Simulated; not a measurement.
# HfLi2F6, a composed functional: a self-consistent calculation at fixed positions

Program: an electronic-structure code (development build), plane waves with its own PAW datasets. The cell is a known structure type with other elements put in, at an estimated volume, with no exact symmetry. It was generated, and needn't be a real material.

## Input

Lengths are in Å, energies in eV and positions fractional. Keys for the starting density, mixing and convergence are left out.

```yaml
crystal:
  lattice:
    - [2.43544085, 4.23441133, -0.0255574]
    - [-2.47196218, 4.25549717, -0.04158427]
    - [0.01496396, -0.03619344, 4.54678218]
  atoms:
    - { symbol: Hf, position: [0.993046, 0.000443, 0.994665] }
    - { symbol: Li, position: [0.326078, 0.372696, 0.491618] }
    - { symbol: Li, position: [0.6577, 0.653458, 0.492463] }
    - { symbol: F, position: [0.039249, 0.301624, 0.259202] }
    - { symbol: F, position: [0.684306, 0.01177, 0.273894] }
    - { symbol: F, position: [0.343875, 0.656034, 0.262533] }
    - { symbol: F, position: [0.671313, 0.318329, 0.759912] }
    - { symbol: F, position: [0.349747, 0.991946, 0.719729] }
    - { symbol: F, position: [0.994859, 0.686353, 0.763027] }
kpoints:
  mp_grid: { grid: [4, 4, 4], shift: [0.0, 0.0, 0.5] }
magnetization:
  spin_polarized: false
scf:
  occupations: { method: fermi_dirac, width: 0.1484 }
  lower_state_search: "off"
hamiltonian:
  pseudopotentials: { kind: paw }
  xc:
    exchange: { pbe: { weight: 1.0, kappa: 1.026, mu: 0.1399 } }
    correlation: pbe
basis:
  ecutwfc: 420
```

## Result

- Free energy: -20836.1839 eV per cell, -2315.1315 eV per atom (its zero depends on the PAW datasets)
- Energy extrapolated to zero smearing: -20836.1839 eV per cell
- Valence electrons: 74
- k-points at the start of the run: 32
- Spin: not polarised

Electrons near each atom are the smooth valence density's integral over a sphere (radii in Å: Hf 1.40, Li 1.40, F 0.96). The spheres may overlap, only waves up to 11 Å⁻¹ are summed, and the values aren't ionic charges.

| Atom | Electrons |
|---|---|
| Hf 1 | 24.81 |
| Li 2 | 4.04 |
| Li 3 | 3.73 |
| F 4 | 6.77 |
| F 5 | 6.77 |
| F 6 | 6.77 |
| F 7 | 6.80 |
| F 8 | 6.73 |
| F 9 | 6.83 |

Long-wave Fourier components of the smooth valence density, as its integral over the cell times exp(-iG·r), in electrons:

| h k l | d, Å | Re | Im |
|---|---|---|---|
| 0 0 1 | 4.546 | 14.4 | 0.38 |
| 0 1 0 | 4.264 | 19.8 | -0.64 |
| 1 1 0 | 4.244 | 20.0 | 2.33 |
| 1 0 0 | 4.233 | 17.9 | 0.35 |
| 0 1 -1 | 3.131 | 19.7 | -1.35 |
| 1 1 -1 | 3.127 | 20.0 | 1.37 |
| 1 0 -1 | 3.102 | 22.3 | 1.49 |
| 1 0 1 | 3.094 | 19.1 | 2.03 |
| 0 1 1 | 3.089 | 16.7 | 0.93 |
| 1 1 1 | 3.078 | 19.3 | 1.65 |
| 1 2 0 | 2.460 | 3.75 | 0.41 |
| 1 -1 0 | 2.454 | 6.12 | 2.61 |
| 2 1 0 | 2.442 | 2.04 | 3.65 |
| 0 0 2 | 2.273 | -9.37 | 3.48 |

This state isn't known to be the ground state.
